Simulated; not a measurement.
# Bi2Pt2, r2SCAN with spin-orbit coupling: a self-consistent calculation at fixed positions

Program: an electronic-structure code (development build), plane waves with its own PAW datasets. The cell is a known structure type with other elements put in, at an estimated volume. It was generated, and needn't be a real material.

## Input

Lengths are in Å, energies in eV and positions fractional. Keys for the starting density, mixing and convergence are left out.

```yaml
crystal:
  lattice:
    - [4.251289, 0.0, 0.0]
    - [-2.125645, 3.681726, 0.0]
    - [0.0, 0.0, 5.458815]
  atoms:
    - { symbol: Bi, position: [0.0, 0.0, 0.0] }
    - { symbol: Bi, position: [0.0, 0.0, 0.5] }
    - { symbol: Pt, position: [0.3333, 0.6667, 0.25] }
    - { symbol: Pt, position: [0.6666, 0.3333, 0.75] }
kpoints:
  mp_grid: { grid: [5, 5, 4], shift: [0.0, 0.0, 0.0] }
magnetization:
  noncollinear: true
  spin_orbit: true
scf:
  occupations: { method: fermi_dirac }
hamiltonian:
  pseudopotentials: { kind: paw_fr }
  xc: r2scan
basis:
  ecutwfc: 500
```

## Result

- Free energy: -49775.8400 eV per cell, -12443.9600 eV per atom (its zero depends on the PAW datasets)
- Energy extrapolated to zero smearing: -49775.8110 eV per cell
- Valence electrons: 66
- k-points at the start of the run: 27
- Spin: spinor wavefunctions, with every site's spin moment under 0.01 μB

Electrons near each atom are the smooth valence density's integral over a sphere (radii in Å: Bi 1.40, Pt 1.40). The spheres may overlap, only waves up to 11 Å⁻¹ are summed, and the values aren't ionic charges.

| Atom | Electrons |
|---|---|
| Bi 1 | 13.14 |
| Bi 2 | 13.14 |
| Pt 3 | 17.08 |
| Pt 4 | 17.08 |

Long-wave Fourier components of the smooth valence density, as its integral over the cell times exp(-iG·r), in electrons:

| h k l | d, Å | Re | Im |
|---|---|---|---|
| 0 1 0 | 3.682 | 6.23 | 0.00 |
| 1 0 0 | 3.682 | 6.22 | 0.00 |
| 1 -1 0 | 3.682 | 6.22 | 0.00 |
| 0 1 1 | 3.052 | 19.2 | 0.00 |
| 0 1 -1 | 3.052 | -19.2 | 0.00 |
| 1 -1 1 | 3.052 | 19.2 | 0.01 |
| 1 -1 -1 | 3.052 | -19.2 | -0.01 |
| 1 0 1 | 3.052 | -19.2 | -0.01 |
| 1 0 -1 | 3.052 | 19.2 | 0.01 |
| 0 0 2 | 2.729 | -5.69 | 0.00 |
| 0 1 2 | 2.193 | 17.7 | 0.00 |
| 0 1 -2 | 2.193 | 17.7 | 0.00 |
| 1 0 2 | 2.193 | 17.7 | 0.00 |
| 1 0 -2 | 2.193 | 17.7 | 0.00 |

This state isn't known to be the ground state.
